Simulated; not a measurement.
# Bi2S6Al2, Hartree-Fock: a self-consistent calculation at fixed positions

Program: an electronic-structure code (development build), plane waves with its own PAW datasets. The cell is a known structure type with other elements put in, at an estimated volume. It was generated, and needn't be a real material.

## Input

Lengths are in Å, energies in eV and positions fractional. Keys for the starting density, mixing and convergence are left out.

```yaml
crystal:
  lattice:
    - [3.133314, 5.427053, 0.0]
    - [-3.133314, 5.427053, 0.0]
    - [0.0, -3.618035, 5.204586]
  atoms:
    - { symbol: Bi, position: [0.0, 0.0, 0.0] }
    - { symbol: Bi, position: [0.5, 0.5, 0.5] }
    - { symbol: S, position: [0.4907, 0.4354, 0.8743] }
    - { symbol: S, position: [0.9482, 0.4907, 0.8743] }
    - { symbol: S, position: [0.4354, 0.9482, 0.8743] }
    - { symbol: S, position: [0.4482, 0.9354, 0.3743] }
    - { symbol: S, position: [0.9354, 0.9907, 0.3743] }
    - { symbol: S, position: [0.9907, 0.4482, 0.3743] }
    - { symbol: Al, position: [0.2222, 0.2222, 0.6666] }
    - { symbol: Al, position: [0.7222, 0.7222, 0.1666] }
kpoints:
  mp_grid: { grid: [2, 2, 2], shift: [0, 0, 0] }
magnetization:
  spin_polarized: false
scf:
  occupations: { method: fermi_dirac }
hamiltonian:
  pseudopotentials: { kind: paw }
  xc: hf
basis:
  ecutwfc: 420
```

## Result

The hybrid ran on the mesh above. Its free energy and density were then corrected to a 4×4×4 mesh, by adding the change that a PBE run showed between the two meshes.

- Free energy: -30901.9565 eV per cell, -3090.1956 eV per atom (its zero depends on the PAW datasets)
- Valence electrons: 72
- k-points at the start of the run: 4
- Spin: not polarised

Electrons near each atom are the smooth valence density's integral over a sphere (radii in Å: Bi 1.40, S 1.32, Al 1.40). The spheres may overlap, only waves up to 11 Å⁻¹ are summed, and the values aren't ionic charges.

| Atom | Electrons |
|---|---|
| Bi 1 | 12.51 |
| Bi 2 | 12.51 |
| S 3 | 5.73 |
| S 4 | 5.73 |
| S 5 | 5.73 |
| S 6 | 5.73 |
| S 7 | 5.73 |
| S 8 | 5.73 |
| Al 9 | 3.06 |
| Al 10 | 3.06 |

Long-wave Fourier components of the smooth valence density, as its integral over the cell times exp(-iG·r), in electrons:

| h k l | d, Å | Re | Im |
|---|---|---|---|
| 1 0 -1 | 4.456 | 12.2 | 5.96 |
| 0 1 -1 | 4.456 | 12.2 | 5.96 |
| 1 1 0 | 4.456 | 12.2 | -5.96 |
| 1 0 1 | 3.169 | 13.9 | -3.95 |
| 0 1 1 | 3.169 | 13.9 | -3.95 |
| 1 1 -2 | 3.169 | 13.9 | 3.95 |
| 2 1 -1 | 3.133 | 11.2 | 0.00 |
| 1 2 -1 | 3.133 | 11.2 | 0.00 |
| 1 -1 0 | 3.133 | 11.2 | 0.00 |
| 1 -1 1 | 2.684 | 2.22 | -2.11 |
| 1 -1 -1 | 2.684 | -2.22 | -2.11 |
| 2 1 0 | 2.684 | -2.22 | 2.11 |
| 2 1 -2 | 2.684 | 2.22 | 2.11 |
| 1 2 0 | 2.684 | 2.22 | -2.11 |

This state isn't known to be the ground state.
